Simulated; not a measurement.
# KCd3TlP3, r2SCAN: a self-consistent calculation at fixed positions

Program: an electronic-structure code (development build), plane waves with its own PAW datasets. The cell is a crystal's, with a point defect. It was generated, and needn't be a real material.

## Input

Lengths are in Å, energies in eV and positions fractional. Keys for the starting density, mixing and convergence are left out.

```yaml
crystal:
  lattice:
    - [4.337019, -0.022234, -0.028319]
    - [-2.187764, 3.701114, 0.010376]
    - [-2.251645, 1.229283, 12.070539]
  atoms:
    - { symbol: K, position: [0.498628, 0.482917, 0.503565] }
    - { symbol: Cd, position: [0.079029, 0.906342, 0.270375] }
    - { symbol: Tl, position: [0.93528, 0.107924, 0.730577] }
    - { symbol: Cd, position: [0.300154, 0.712903, 0.90313] }
    - { symbol: Cd, position: [0.718897, 0.332251, 0.089992] }
    - { symbol: P, position: [0.217743, 0.79524, 0.69469] }
    - { symbol: P, position: [0.774775, 0.246367, 0.313619] }
    - { symbol: P, position: [0.992705, 0.981236, 0.009615] }
kpoints:
  mp_grid: { grid: [5, 5, 2], shift: [0.0, 0.0, 0.5] }
magnetization:
  spin_polarized: false
scf:
  occupations: { method: methfessel_paxton, width: 0.0232 }
  lower_state_search: "off"
hamiltonian:
  pseudopotentials: { kind: paw }
  xc: r2scan
basis:
  ecutwfc: 500
```

## Result

- Free energy: -40083.4120 eV per cell, -5010.4265 eV per atom (its zero depends on the PAW datasets)
- Energy extrapolated to zero smearing: -40083.4119 eV per cell
- Valence electrons: 97
- k-points at the start of the run: 25
- Spin: not polarised

Electrons near each atom are the smooth valence density's integral over a sphere (radii in Å: K 1.40, Cd 1.40, Tl 1.40, P 1.39). The spheres may overlap, only waves up to 11 Å⁻¹ are summed, and the values aren't ionic charges.

| Atom | Electrons |
|---|---|
| K 1 | 7.85 |
| Cd 2 | 18.84 |
| Tl 3 | 11.53 |
| Cd 4 | 18.74 |
| Cd 5 | 18.76 |
| P 6 | 4.72 |
| P 7 | 4.56 |
| P 8 | 4.50 |

Long-wave Fourier components of the smooth valence density, as its integral over the cell times exp(-iG·r), in electrons:

| h k l | d, Å | Re | Im |
|---|---|---|---|
| 0 0 1 | 12.057 | 21.0 | -6.29 |
| 0 0 2 | 6.028 | -8.56 | 2.06 |
| 0 0 3 | 4.019 | 5.22 | 5.37 |
| 1 -1 -1 | 3.740 | 5.76 | 3.75 |
| 1 0 0 | 3.698 | 11.0 | -3.31 |
| 0 1 0 | 3.672 | 5.59 | 4.28 |
| 1 -1 0 | 3.670 | -9.78 | -9.54 |
| 1 0 -1 | 3.654 | -11.3 | 8.13 |
| 0 1 1 | 3.614 | -9.98 | -2.04 |
| 1 -1 -2 | 3.481 | 4.00 | 5.89 |
| 1 0 1 | 3.427 | 8.96 | -5.52 |
| 0 1 -1 | 3.419 | 2.78 | 5.24 |
| 1 0 -2 | 3.326 | -50.6 | 5.32 |
| 1 -1 1 | 3.320 | -49.4 | -4.48 |

This state isn't known to be the ground state.
